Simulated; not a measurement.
# Ru4Tb2, a composed functional: a self-consistent calculation at fixed positions

Program: an electronic-structure code (development build), plane waves with its own PAW datasets. The cell is a known structure type with other elements put in, at an estimated volume. It was generated, and needn't be a real material.

## Input

Lengths are in Å, energies in eV and positions fractional. Keys for the starting density, mixing and convergence are left out.

```yaml
crystal:
  lattice:
    - [0.0, 3.739208, 3.739208]
    - [3.739208, 0.0, 3.739208]
    - [3.739208, 3.739208, 0.0]
  atoms:
    - { symbol: Ru, position: [0.625, 0.625, 0.625] }
    - { symbol: Ru, position: [0.125, 0.625, 0.625] }
    - { symbol: Ru, position: [0.625, 0.625, 0.125] }
    - { symbol: Ru, position: [0.625, 0.125, 0.625] }
    - { symbol: Tb, position: [0.0, 0.0, 0.0] }
    - { symbol: Tb, position: [0.25, 0.25, 0.25] }
kpoints:
  mp_grid: { grid: [3, 3, 3], shift: [0, 0, 0] }
magnetization:
  spin_polarized: false
scf:
  occupations: { method: fermi_dirac, width: 0.0238 }
hamiltonian:
  pseudopotentials: { kind: paw }
  xc:
    exchange: pbe
    correlation: pbe
    exx: { coeff: 0.344, omega: 0.337 }
basis:
  ecutwfc: 420
```

## Result

The hybrid ran on the mesh above. Its free energy and density were then corrected to a 4×4×4 mesh, by adding the change that a PBE run showed between the two meshes.

- Free energy: -43403.6760 eV per cell, -7233.9460 eV per atom (its zero depends on the PAW datasets)
- Valence electrons: 102
- Spin: not polarised

Electrons near each atom are the smooth valence density's integral over a sphere (radii in Å: Ru 1.40, Tb 1.40). The spheres may overlap, only waves up to 11 Å⁻¹ are summed, and the values aren't ionic charges.

| Atom | Electrons |
|---|---|
| Ru 1 | 15.36 |
| Ru 2 | 15.36 |
| Ru 3 | 15.36 |
| Ru 4 | 15.36 |
| Tb 5 | 16.83 |
| Tb 6 | 16.83 |

Long-wave Fourier components of the smooth valence density, as the integral over the cell of the density times exp(-iG·r), in electrons:

| h k l | d, Å | Re | Im |
|---|---|---|---|
| 0 1 0 | 4.318 | -3.12 | 3.12 |
| 1 0 0 | 4.318 | -3.12 | 3.12 |
| 1 1 1 | 4.318 | -3.12 | -3.12 |
| 0 0 1 | 4.318 | -3.12 | 3.12 |
| 1 2 1 | 2.644 | 20.5 | 0.00 |
| 2 1 1 | 2.644 | 20.5 | 0.00 |
| 0 1 -1 | 2.644 | 20.5 | 0.00 |
| 1 0 -1 | 2.644 | 20.5 | 0.00 |
| 1 1 2 | 2.644 | 20.5 | 0.00 |
| 1 -1 0 | 2.644 | 20.5 | 0.00 |
| 0 2 1 | 2.255 | 18.6 | 18.6 |
| 1 2 2 | 2.255 | 18.6 | -18.6 |
| 2 0 1 | 2.255 | 18.6 | 18.6 |
| 2 1 2 | 2.255 | 18.6 | -18.6 |

This state isn't known to be the ground state. Spin polarisation was switched off, and a magnetic state may lie much lower.
